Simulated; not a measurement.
# Te2O6BaPr, r2SCAN: a self-consistent calculation at fixed positions

Program: an electronic-structure code (development build), plane waves with its own PAW datasets. The cell is a known structure type with other elements put in, then strained and with its atoms displaced. It was generated, and needn't be a real material.

## Input

Lengths are in Å, energies in eV and positions fractional. Keys for the starting density, mixing and convergence are left out.

```yaml
crystal:
  lattice:
    - [4.393905, 0.000187, -0.00055]
    - [0.000187, 4.394447, -0.000136]
    - [-0.001075, -0.000265, 8.581905]
  atoms:
    - { symbol: Te, position: [0.53897, 0.499971, 0.247696] }
    - { symbol: Te, position: [0.503939, 0.491303, 0.741069] }
    - { symbol: O, position: [0.492815, 0.964229, 0.215081] }
    - { symbol: O, position: [0.004854, 0.508119, 0.219105] }
    - { symbol: O, position: [0.503393, 0.985398, 0.780797] }
    - { symbol: O, position: [0.009554, 0.509144, 0.783757] }
    - { symbol: Ba, position: [0.9775, 0.025322, 0.989944] }
    - { symbol: Pr, position: [0.000638, 0.982126, 0.488981] }
    - { symbol: O, position: [0.510394, 0.474418, 0.011005] }
    - { symbol: O, position: [0.525349, 0.524934, 0.498472] }
kpoints:
  mp_grid: { grid: [4, 4, 2], shift: [0.5, 0.5, 0.0] }
magnetization:
  spin_polarized: false
scf:
  occupations: { method: methfessel_paxton, width: 0.013 }
hamiltonian:
  pseudopotentials: { kind: paw }
  xc: r2scan
basis:
  ecutwfc: 500
```

## Result

- Free energy: -30312.5151 eV per cell, -3031.2515 eV per atom (its zero depends on the PAW datasets)
- Energy extrapolated to zero smearing: -30312.5150 eV per cell
- Valence electrons: 91
- k-points at the start of the run: 16
- Spin: not polarised

Electrons near each atom are the smooth valence density's integral over a sphere (radii in Å: Te 1.40, O 0.95, Ba 1.40, Pr 1.40). The spheres may overlap, only waves up to 11 Å⁻¹ are summed, and the values aren't ionic charges.

| Atom | Electrons |
|---|---|
| Te 1 | 14.22 |
| Te 2 | 14.00 |
| O 3 | 5.63 |
| O 4 | 5.64 |
| O 5 | 5.61 |
| O 6 | 5.61 |
| Ba 7 | 7.35 |
| Pr 8 | 10.29 |
| O 9 | 5.68 |
| O 10 | 5.68 |

Long-wave Fourier components of the smooth valence density, as its integral over the cell times exp(-iG·r), in electrons:

| h k l | d, Å | Re | Im |
|---|---|---|---|
| 0 0 1 | 8.582 | 1.48 | -0.73 |
| 0 1 0 | 4.394 | -20.4 | 1.57 |
| 1 0 0 | 4.394 | -20.0 | 4.52 |
| 0 0 2 | 4.291 | -18.6 | -0.47 |
| 0 1 -1 | 3.912 | -3.27 | -3.18 |
| 1 0 -1 | 3.912 | -4.31 | 0.30 |
| 0 1 1 | 3.911 | -0.74 | -2.42 |
| 1 0 1 | 3.911 | 0.05 | 0.00 |
| 1 1 0 | 3.107 | 18.9 | -2.97 |
| 1 -1 0 | 3.107 | 18.8 | -2.51 |
| 1 0 -2 | 3.070 | 18.7 | -3.95 |
| 0 1 -2 | 3.070 | 19.0 | -3.86 |
| 0 1 2 | 3.070 | 19.1 | 1.65 |
| 1 0 2 | 3.070 | 18.6 | 2.97 |

This state isn't known to be the ground state.
